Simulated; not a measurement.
# Cl12Si2H8C2Tl2PdHg2, r2SCAN: a self-consistent calculation at fixed positions

Program: an electronic-structure code (development build), plane waves with its own PAW datasets. The cell is a stack of two films. It was generated, and needn't be a real material.

## Input

Lengths are in Å, energies in eV and positions fractional. Keys for the starting density, mixing and convergence are left out.

```yaml
crystal:
  lattice:
    - [6.489944, 0.037379, 0.030764]
    - [-2.943234, -5.487071, 0.007544]
    - [0.084824, -0.068923, 17.89015]
  atoms:
    - { symbol: Cl, position: [0.721607, 0.551548, 0.064528] }
    - { symbol: Cl, position: [0.723731, 0.383633, 0.336454] }
    - { symbol: Cl, position: [0.478853, 0.9922, 0.137934] }
    - { symbol: Cl, position: [0.975912, 0.948044, 0.261526] }
    - { symbol: Si, position: [0.449241, 0.322293, 0.123205] }
    - { symbol: Si, position: [0.007713, 0.624945, 0.278442] }
    - { symbol: H, position: [0.460436, 0.427654, 0.183285] }
    - { symbol: H, position: [0.980905, 0.516186, 0.21511] }
    - { symbol: C, position: [0.180196, 0.272419, 0.078974] }
    - { symbol: C, position: [0.296181, 0.691736, 0.323571] }
    - { symbol: H, position: [0.161, 0.171602, 0.02654] }
    - { symbol: H, position: [0.276324, 0.763847, 0.375451] }
    - { symbol: H, position: [0.020202, 0.12372, 0.109025] }
    - { symbol: H, position: [0.432443, 0.825186, 0.289394] }
    - { symbol: H, position: [0.168538, 0.434118, 0.066391] }
    - { symbol: H, position: [0.283826, 0.504994, 0.331292] }
    - { symbol: Cl, position: [0.054396, 0.37157, 0.935202] }
    - { symbol: Cl, position: [0.006353, 0.426018, 0.722993] }
    - { symbol: Tl, position: [0.829058, 0.60768, 0.464129] }
    - { symbol: Tl, position: [0.529706, 0.896726, 0.647172] }
    - { symbol: Pd, position: [0.169098, 0.256515, 0.556219] }
    - { symbol: Cl, position: [0.680944, 0.74509, 0.828203] }
    - { symbol: Cl, position: [0.3763, 0.049846, 0.835063] }
    - { symbol: Hg, position: [0.853789, 0.557668, 0.88431] }
    - { symbol: Hg, position: [0.197248, 0.232056, 0.775119] }
    - { symbol: Cl, position: [0.317019, 0.592463, 0.484287] }
    - { symbol: Cl, position: [0.514791, 0.393835, 0.626197] }
    - { symbol: Cl, position: [0.030992, 0.911024, 0.623162] }
    - { symbol: Cl, position: [0.825697, 0.114583, 0.48561] }
kpoints:
  mp_grid: { grid: [3, 4, 1], shift: [0.5, 0.5, 0.5] }
magnetization:
  spin_polarized: false
scf:
  occupations: { method: fermi_dirac, width: 0.0755 }
  lower_state_search: "off"
hamiltonian:
  pseudopotentials: { kind: paw }
  xc: r2scan
basis:
  ecutwfc: 500
```

## Result

- Free energy: -72487.5322 eV per cell, -2499.5701 eV per atom (its zero depends on the PAW datasets)
- Energy extrapolated to zero smearing: -72487.5322 eV per cell
- Valence electrons: 192
- k-points at the start of the run: 6
- Spin: not polarised

Electrons near each atom are the smooth valence density's integral over a sphere (radii in Å: Cl 1.28, Si 1.40, H 0.66, C 1.06, Tl 1.40, Pd 1.40, Hg 1.40). The spheres may overlap, only waves up to 11 Å⁻¹ are summed, and the values aren't ionic charges.

| Atom | Electrons |
|---|---|
| Cl 1 | 6.38 |
| Cl 2 | 6.40 |
| Cl 3 | 6.24 |
| Cl 4 | 6.26 |
| Si 5 | 4.67 |
| Si 6 | 4.41 |
| H 7 | 0.91 |
| H 8 | 0.87 |
| C 9 | 4.55 |
| C 10 | 4.52 |
| H 11 | 0.85 |
| H 12 | 0.90 |
| H 13 | 0.81 |
| H 14 | 0.89 |
| H 15 | 0.88 |
| H 16 | 0.81 |
| Cl 17 | 6.24 |
| Cl 18 | 6.23 |
| Tl 19 | 11.20 |
| Tl 20 | 11.12 |
| Pd 21 | 17.47 |
| Cl 22 | 6.29 |
| Cl 23 | 6.26 |
| Hg 24 | 18.66 |
| Hg 25 | 18.62 |
| Cl 26 | 6.30 |
| Cl 27 | 6.22 |
| Cl 28 | 6.29 |
| Cl 29 | 6.23 |

Long-wave Fourier components of the smooth valence density, as its integral over the cell times exp(-iG·r), in electrons:

| h k l | d, Å | Re | Im |
|---|---|---|---|
| 0 0 1 | 17.889 | -18.2 | 37.8 |
| 0 0 2 | 8.945 | -1.15 | 2.52 |
| 0 0 3 | 5.963 | -25.4 | 8.30 |
| 1 0 0 | 5.701 | 22.5 | -6.52 |
| 0 1 0 | 5.470 | -23.4 | -18.4 |
| 1 -1 0 | 5.460 | 20.9 | -6.57 |
| 1 0 1 | 5.451 | 12.1 | 15.9 |
| 1 0 -1 | 5.413 | -12.2 | 1.78 |
| 0 1 1 | 5.242 | 8.85 | -0.14 |
| 1 -1 1 | 5.227 | -12.9 | -1.81 |
| 0 1 -1 | 5.219 | -24.4 | 1.05 |
| 1 -1 -1 | 5.217 | -1.75 | -35.1 |
| 1 0 2 | 4.834 | -13.8 | 32.1 |
| 1 0 -2 | 4.782 | 26.5 | -8.18 |

This state isn't known to be the ground state.
